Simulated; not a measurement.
# CaTiO3, HSE06: a self-consistent calculation at fixed positions

Program: an electronic-structure code (development build), plane waves with its own PAW datasets. The cell is a known structure type with other elements put in, at an estimated volume. It was generated, and needn't be a real material.

## Input

Lengths are in Å, energies in eV and positions fractional. Keys for the starting density, mixing and convergence are left out.

```yaml
crystal:
  lattice:
    - [3.82938797, 0.0, 0.0]
    - [0.0, 3.82938797, 0.0]
    - [0.0, 0.0, 3.82938797]
  atoms:
    - { symbol: Ca, position: [0.5, 0.5, 0.5] }
    - { symbol: Ti, position: [0.0, 0.0, 0.0] }
    - { symbol: O, position: [0.5, 0.0, 0.0] }
    - { symbol: O, position: [0.0, 0.5, 0.0] }
    - { symbol: O, position: [0.0, 0.0, 0.5] }
kpoints:
  mp_grid: { grid: [2, 2, 2], shift: [0, 0, 0] }
magnetization:
  spin_polarized: true
scf:
  occupations: { method: cold, width: 0.0858 }
hamiltonian:
  pseudopotentials: { kind: paw }
  xc: hse06
basis:
  ecutwfc: 420
```

## Result

The hybrid ran on the mesh above. Its free energy and density were then corrected to a 5×5×5 mesh, by adding the change that a PBE run showed between the two meshes.

- Free energy: -6026.8303 eV per cell, -1205.3661 eV per atom (its zero depends on the PAW datasets)
- Valence electrons: 40
- k-points at the start of the run: 4
- Spin: collinear, with every site's spin moment under 0.01 μB

Electrons near each atom are the smooth valence density's integral over a sphere (radii in Å: Ca 1.40, Ti 1.40, O 0.95). The spheres may overlap, only waves up to 11 Å⁻¹ are summed, and the values aren't ionic charges.

| Atom | Electrons |
|---|---|
| Ca 1 | 8.33 |
| Ti 2 | 12.37 |
| O 3 | 5.81 |
| O 4 | 5.81 |
| O 5 | 5.81 |

Long-wave Fourier components of the smooth valence density, as its integral over the cell times exp(-iG·r), in electrons:

| h k l | d, Å | Re | Im |
|---|---|---|---|
| 0 0 1 | 3.829 | 6.86 | 0.00 |
| 0 1 0 | 3.829 | 6.86 | 0.00 |
| 1 0 0 | 3.829 | 6.86 | 0.00 |
| 0 1 1 | 2.708 | 7.37 | 0.00 |
| 0 1 -1 | 2.708 | 7.37 | 0.00 |
| 1 0 1 | 2.708 | 7.37 | 0.00 |
| 1 0 -1 | 2.708 | 7.37 | 0.00 |
| 1 1 0 | 2.708 | 7.37 | 0.00 |
| 1 -1 0 | 2.708 | 7.37 | 0.00 |
| 1 1 1 | 2.211 | -9.22 | 0.00 |
| 1 1 -1 | 2.211 | -9.22 | 0.00 |
| 1 -1 1 | 2.211 | -9.22 | 0.00 |
| 1 -1 -1 | 2.211 | -9.22 | 0.00 |
| 0 0 2 | 1.915 | 16.4 | 0.00 |

This state isn't known to be the ground state. A hybrid can settle in a wrong state on a partly filled d or f shell, so these values are doubtful.
